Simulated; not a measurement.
# Ba2O6BeNi, LDA with spin-orbit coupling: a self-consistent calculation at fixed positions

Program: an electronic-structure code (development build), plane waves with its own PAW datasets. The cell is a known structure type with other elements put in, at an estimated volume. It was generated, and needn't be a real material.

## Input

Lengths are in Å, energies in eV and positions fractional. Keys for the starting density, mixing and convergence are left out.

```yaml
crystal:
  lattice:
    - [0.0, 3.963521, 3.963521]
    - [3.963521, 0.0, 3.963521]
    - [3.963521, 3.963521, 0.0]
  atoms:
    - { symbol: Ba, position: [0.25, 0.25, 0.25] }
    - { symbol: Ba, position: [0.75, 0.75, 0.75] }
    - { symbol: O, position: [0.7744, 0.2256, 0.2256] }
    - { symbol: O, position: [0.2256, 0.7744, 0.2256] }
    - { symbol: O, position: [0.2256, 0.7744, 0.7744] }
    - { symbol: O, position: [0.7744, 0.2256, 0.7744] }
    - { symbol: O, position: [0.2256, 0.2256, 0.7744] }
    - { symbol: O, position: [0.7744, 0.7744, 0.2256] }
    - { symbol: Be, position: [0.5, 0.5, 0.5] }
    - { symbol: Ni, position: [0.0, 0.0, 0.0] }
kpoints:
  mp_grid: { grid: [4, 4, 4], shift: [0.0, 0.0, 0.0] }
magnetization:
  noncollinear: true
  spin_orbit: true
scf:
  occupations: { method: fermi_dirac, width: 0.0127 }
hamiltonian:
  pseudopotentials: { kind: paw_fr }
  xc: lda
basis:
  ecutwfc: 420
```

## Result

- Free energy: -20761.6385 eV per cell, -2076.1638 eV per atom (its zero depends on the PAW datasets)
- Energy extrapolated to zero smearing: -20761.6311 eV per cell
- Valence electrons: 76
- k-points at the start of the run: 8
- Spin: spinor wavefunctions, with every site's spin moment under 0.01 μB

Electrons near each atom are the smooth valence density's integral over a sphere (radii in Å: Ba 1.40, O 0.95, Be 1.31, Ni 1.38). The spheres may overlap, only waves up to 11 Å⁻¹ are summed, and the values aren't ionic charges.

| Atom | Electrons |
|---|---|
| Ba 1 | 7.43 |
| Ba 2 | 7.43 |
| O 3 | 5.57 |
| O 4 | 5.57 |
| O 5 | 5.57 |
| O 6 | 5.57 |
| O 7 | 5.57 |
| O 8 | 5.57 |
| Be 9 | 1.25 |
| Ni 10 | 20.08 |

Long-wave Fourier components of the smooth valence density, as its integral over the cell times exp(-iG·r), in electrons:

| h k l | d, Å | Re | Im |
|---|---|---|---|
| 0 1 0 | 4.577 | 19.5 | 0.00 |
| 1 0 0 | 4.577 | 19.5 | 0.00 |
| 1 1 1 | 4.577 | 19.5 | 0.00 |
| 0 0 1 | 4.577 | 19.5 | 0.00 |
| 1 1 0 | 3.963 | 15.7 | 0.00 |
| 0 1 1 | 3.963 | 15.7 | 0.00 |
| 1 0 1 | 3.963 | 15.7 | 0.00 |
| 1 2 1 | 2.803 | 11.4 | 0.00 |
| 1 -1 0 | 2.803 | 11.4 | 0.00 |
| 2 1 1 | 2.803 | 11.4 | 0.00 |
| 0 1 -1 | 2.803 | 11.4 | 0.00 |
| 1 0 -1 | 2.803 | 11.4 | 0.00 |
| 1 1 2 | 2.803 | 11.4 | 0.00 |
| 1 2 0 | 2.390 | 10.7 | 0.00 |

A later search on this cell and these settings reached a lower state, so the state above isn't the ground state.
